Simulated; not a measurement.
# TiSbNi, HSE06: a self-consistent calculation at fixed positions

Program: an electronic-structure code (development build), plane waves with its own PAW datasets. The cell is strained, with displaced atoms. It was generated, and needn't be a real material.

## Input

Lengths are in Å, energies in eV and positions fractional. Keys for the starting density, mixing and convergence are left out.

```yaml
crystal:
  lattice:
    - [0.04111, 3.037019, 3.007978]
    - [2.95479, 0.140619, 2.908469]
    - [2.999608, 2.982328, 0.095801]
  atoms:
    - { symbol: Ti, position: [0.258723, 0.262104, 0.231997], spin: 1.0 }
    - { symbol: Sb, position: [0.499206, 0.500335, 0.508914], spin: 0.0 }
    - { symbol: Ni, position: [0.016867, 0.994989, 0.988417], spin: -2.0 }
kpoints:
  mp_grid: { grid: [5, 6, 5], shift: [0, 0, 0] }
magnetization:
  spin_polarized: true
scf:
  occupations: { method: gaussian, width: 0.0468 }
hamiltonian:
  pseudopotentials: { kind: paw }
  xc: hse06
basis:
  ecutwfc: 420
```

## Result

- Free energy: -14825.0345 eV per cell, -4941.6782 eV per atom (its zero depends on the PAW datasets)
- Energy extrapolated to zero smearing: -14825.0340 eV per cell
- Valence electrons: 45
- k-points at the start of the run: 76
- Spin: collinear, with every site's spin moment under 0.01 μB

Electrons near each atom are the smooth valence density's integral over a sphere (radii in Å: Ti 1.40, Sb 1.40, Ni 1.38). The spheres may overlap, only waves up to 11 Å⁻¹ are summed, and the values aren't ionic charges.

| Atom | Electrons |
|---|---|
| Ti 1 | 11.42 |
| Sb 2 | 13.53 |
| Ni 3 | 17.78 |

Long-wave Fourier components of the smooth valence density, as its integral over the cell times exp(-iG·r), in electrons:

| h k l | d, Å | Re | Im |
|---|---|---|---|
| 1 1 1 | 3.495 | 4.76 | 8.64 |
| 1 0 0 | 3.432 | 4.11 | -9.60 |
| 0 0 1 | 3.345 | 5.57 | -6.21 |
| 0 1 0 | 3.278 | 4.12 | -7.23 |
| 0 1 1 | 2.956 | 15.1 | 0.63 |
| 1 0 1 | 2.933 | 15.1 | -1.32 |
| 1 1 0 | 2.905 | 15.1 | -0.05 |
| 2 1 1 | 2.137 | 22.6 | -1.88 |
| 1 1 2 | 2.113 | 22.3 | 0.59 |
| 1 0 -1 | 2.075 | 21.7 | -2.40 |
| 1 2 1 | 2.069 | 21.9 | -0.48 |
| 1 -1 0 | 2.052 | 21.6 | -1.33 |
| 0 1 -1 | 1.999 | 21.0 | -1.01 |
| 2 1 2 | 1.817 | 4.71 | -3.96 |

This state isn't known to be the ground state.
